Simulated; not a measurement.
# Sc2Au4, PBE: a self-consistent calculation at fixed positions

Program: an electronic-structure code (development build), plane waves with its own PAW datasets. The cell is a known structure type with other elements put in, at an estimated volume. It was generated, and needn't be a real material.

## Input

Lengths are in Å, energies in eV and positions fractional. Keys for the starting density, mixing and convergence are left out.

```yaml
crystal:
  lattice:
    - [0.0, 3.806376, 3.806376]
    - [3.806376, 0.0, 3.806376]
    - [3.806376, 3.806376, 0.0]
  atoms:
    - { symbol: Sc, position: [0.0, 0.0, 0.0] }
    - { symbol: Sc, position: [0.25, 0.25, 0.25] }
    - { symbol: Au, position: [0.625, 0.625, 0.625] }
    - { symbol: Au, position: [0.125, 0.625, 0.625] }
    - { symbol: Au, position: [0.625, 0.625, 0.125] }
    - { symbol: Au, position: [0.625, 0.125, 0.625] }
kpoints:
  mp_grid: { grid: [4, 4, 4], shift: [0.0, 0.0, 0.0] }
magnetization:
  spin_polarized: false
scf:
  occupations: { method: fermi_dirac }
  lower_state_search: "off"
hamiltonian:
  pseudopotentials: { kind: paw }
  xc: pbe
basis:
  ecutwfc: 420
```

## Result

- Free energy: -56871.1373 eV per cell, -9478.5229 eV per atom (its zero depends on the PAW datasets)
- Energy extrapolated to zero smearing: -56871.0270 eV per cell
- Valence electrons: 98
- k-points at the start of the run: 8
- Spin: not polarised

Electrons near each atom are the smooth valence density's integral over a sphere (radii in Å: Sc 1.40, Au 1.40). The spheres may overlap, only waves up to 11 Å⁻¹ are summed, and the values aren't ionic charges.

| Atom | Electrons |
|---|---|
| Sc 1 | 9.40 |
| Sc 2 | 9.40 |
| Au 3 | 18.09 |
| Au 4 | 18.09 |
| Au 5 | 18.09 |
| Au 6 | 18.09 |

Long-wave Fourier components of the smooth valence density, as its integral over the cell times exp(-iG·r), in electrons:

| h k l | d, Å | Re | Im |
|---|---|---|---|
| 1 1 1 | 4.395 | -13.1 | -13.1 |
| 0 1 0 | 4.395 | -13.1 | 13.1 |
| 1 0 0 | 4.395 | -13.1 | 13.1 |
| 0 0 1 | 4.395 | -13.1 | 13.1 |
| 0 1 -1 | 2.692 | 11.3 | 0.00 |
| 1 0 -1 | 2.692 | 11.3 | 0.00 |
| 1 1 2 | 2.692 | 11.3 | 0.00 |
| 1 2 1 | 2.692 | 11.3 | 0.00 |
| 1 -1 0 | 2.692 | 11.3 | 0.00 |
| 2 1 1 | 2.692 | 11.3 | 0.00 |
| 0 1 2 | 2.295 | 17.1 | 17.1 |
| 0 2 1 | 2.295 | 17.1 | 17.1 |
| 1 0 2 | 2.295 | 17.1 | 17.1 |
| 1 2 2 | 2.295 | 17.1 | -17.1 |

This state isn't known to be the ground state.
